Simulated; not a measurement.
# S4TiZr, r2SCANh: a self-consistent calculation at fixed positions

Program: an electronic-structure code (development build), plane waves with its own PAW datasets. The cell is a known structure type with other elements put in, then strained and with its atoms displaced. It was generated, and needn't be a real material.

## Input

Lengths are in Å, energies in eV and positions fractional. Keys for the starting density, mixing and convergence are left out.

```yaml
crystal:
  lattice:
    - [5.694317, -0.0048, 0.002245]
    - [-0.002887, 3.424336, 0.001446]
    - [0.002282, 0.002444, 5.787169]
  atoms:
    - { symbol: S, position: [0.249719, 0.042972, 0.340049], spin: 0.0 }
    - { symbol: S, position: [0.689168, 0.990137, 0.694933], spin: 0.0 }
    - { symbol: Ti, position: [0.024894, 0.957801, 0.965424], spin: 1.0 }
    - { symbol: S, position: [0.252246, 0.413272, 0.817892], spin: 0.0 }
    - { symbol: S, position: [0.733581, 0.550175, 0.190219], spin: 0.0 }
    - { symbol: Zr, position: [0.976607, 0.446878, 0.479714], spin: 0.0 }
kpoints:
  mp_grid: { grid: [2, 3, 2], shift: [0, 0, 0] }
magnetization:
  spin_polarized: true
scf:
  occupations: { method: fermi_dirac }
hamiltonian:
  pseudopotentials: { kind: paw }
  xc: r2scanh
basis:
  ecutwfc: 500
```

## Result

The hybrid ran on the mesh above. Its free energy and density were then corrected to a 3×5×3 mesh, by adding the change that an r2SCAN run showed between the two meshes.

- Free energy: -10328.9493 eV per cell, -1721.4916 eV per atom (its zero depends on the PAW datasets)
- Valence electrons: 48
- k-points at the start of the run: 8
- Spin: collinear, with every site's spin moment under 0.01 μB

Electrons near each atom are the smooth valence density's integral over a sphere (radii in Å: S 1.32, Ti 1.40, Zr 1.40). The spheres may overlap, only waves up to 11 Å⁻¹ are summed, and the values aren't ionic charges.

| Atom | Electrons |
|---|---|
| S 1 | 5.55 |
| S 2 | 5.33 |
| Ti 3 | 11.00 |
| S 4 | 5.54 |
| S 5 | 5.51 |
| Zr 6 | 10.49 |

Long-wave Fourier components of the smooth valence density, as its integral over the cell times exp(-iG·r), in electrons:

| h k l | d, Å | Re | Im |
|---|---|---|---|
| 0 0 1 | 5.787 | -0.07 | 1.28 |
| 1 0 0 | 5.694 | 17.0 | -0.47 |
| 1 0 1 | 4.061 | 1.91 | -1.95 |
| 1 0 -1 | 4.057 | 0.21 | -1.64 |
| 0 1 0 | 3.424 | 1.70 | -1.54 |
| 0 1 1 | 2.948 | 8.69 | 6.57 |
| 0 1 -1 | 2.946 | 7.50 | 0.97 |
| 1 -1 0 | 2.937 | 3.13 | -1.95 |
| 1 1 0 | 2.932 | -1.72 | -2.48 |
| 0 0 2 | 2.894 | 5.36 | 5.31 |
| 2 0 0 | 2.847 | 2.86 | -2.68 |
| 1 -1 -1 | 2.619 | 17.3 | -4.06 |
| 1 -1 1 | 2.619 | 5.00 | -1.97 |
| 1 1 1 | 2.617 | 3.27 | 4.51 |

This state isn't known to be the ground state. A hybrid can settle in a wrong state on a partly filled d or f shell, so these values are doubtful.
